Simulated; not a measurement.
# Pd6Sc2Cu2Yb2As4, a composed functional: a self-consistent calculation at fixed positions

Program: an electronic-structure code (development build), plane waves with its own PAW datasets. The cell is a stack of two films. It was generated, and needn't be a real material.

## Input

Lengths are in Å, energies in eV and positions fractional. Keys for the starting density, mixing and convergence are left out.

```yaml
crystal:
  lattice:
    - [3.810687, -0.001865, -0.018339]
    - [0.001865, -3.795317, 0.049402]
    - [-0.086771, -0.233749, 18.187558]
  atoms:
    - { symbol: Pd, position: [0.890389, 0.119888, 0.163758] }
    - { symbol: Pd, position: [0.87265, 0.124144, 0.384072] }
    - { symbol: Pd, position: [0.889955, 0.623951, 0.054094] }
    - { symbol: Pd, position: [0.855279, 0.649125, 0.275837] }
    - { symbol: Pd, position: [0.374409, 0.109464, 0.056928] }
    - { symbol: Pd, position: [0.374328, 0.099937, 0.282766] }
    - { symbol: Sc, position: [0.375473, 0.633262, 0.160657] }
    - { symbol: Sc, position: [0.359375, 0.610941, 0.386193] }
    - { symbol: Cu, position: [0.067298, 0.005402, 0.667556] }
    - { symbol: Cu, position: [0.552214, 0.491374, 0.668023] }
    - { symbol: Yb, position: [0.057689, 0.519935, 0.535474] }
    - { symbol: Yb, position: [0.545978, 0.994898, 0.799155] }
    - { symbol: As, position: [0.055028, 0.98978, 0.923326] }
    - { symbol: As, position: [0.554368, 0.513896, 0.923021] }
    - { symbol: As, position: [0.561668, 0.995136, 0.582722] }
    - { symbol: As, position: [0.055756, 0.518157, 0.752347] }
kpoints:
  mp_grid: { grid: [5, 5, 1], shift: [0.5, 0.0, 0.0] }
magnetization:
  spin_polarized: false
scf:
  occupations: { method: fermi_dirac }
  lower_state_search: "off"
hamiltonian:
  pseudopotentials: { kind: paw }
  xc: { exchange: rpbe, correlation: lyp }
basis:
  ecutwfc: 420
```

## Result

- Free energy: -106455.3768 eV per cell, -6653.4611 eV per atom (its zero depends on the PAW datasets)
- Energy extrapolated to zero smearing: -106455.2096 eV per cell
- Valence electrons: 276
- k-points at the start of the run: 13
- Spin: not polarised

Electrons near each atom are the smooth valence density's integral over a sphere (radii in Å: Pd 1.40, Sc 1.40, Cu 1.40, Yb 1.40, As 1.40). The spheres may overlap, only waves up to 11 Å⁻¹ are summed, and the values aren't ionic charges.

| Atom | Electrons |
|---|---|
| Pd 1 | 17.56 |
| Pd 2 | 17.51 |
| Pd 3 | 17.47 |
| Pd 4 | 17.59 |
| Pd 5 | 17.48 |
| Pd 6 | 17.60 |
| Sc 7 | 9.89 |
| Sc 8 | 9.80 |
| Cu 9 | 18.94 |
| Cu 10 | 18.94 |
| Yb 11 | 22.23 |
| Yb 12 | 22.28 |
| As 13 | 14.12 |
| As 14 | 14.13 |
| As 15 | 14.46 |
| As 16 | 14.48 |

Long-wave Fourier components of the smooth valence density, as its integral over the cell times exp(-iG·r), in electrons:

| h k l | d, Å | Re | Im |
|---|---|---|---|
| 0 0 1 | 18.182 | -0.51 | 6.12 |
| 0 0 2 | 9.091 | -22.4 | -23.5 |
| 0 0 3 | 6.061 | 25.7 | 2.80 |
| 0 0 4 | 4.546 | -8.29 | -17.8 |
| 1 0 0 | 3.811 | 8.74 | 5.06 |
| 0 1 0 | 3.794 | 12.8 | 0.33 |
| 1 0 -1 | 3.737 | -17.7 | 17.6 |
| 0 1 1 | 3.734 | 7.13 | 0.01 |
| 1 0 1 | 3.722 | -6.33 | -11.8 |
| 0 1 -1 | 3.695 | 17.9 | 4.68 |
| 0 0 5 | 3.636 | -12.1 | 8.54 |
| 0 1 2 | 3.534 | -17.9 | 10.2 |
| 1 0 -2 | 3.526 | 18.1 | 2.33 |
| 1 0 2 | 3.502 | 8.80 | -15.2 |

This state isn't known to be the ground state.
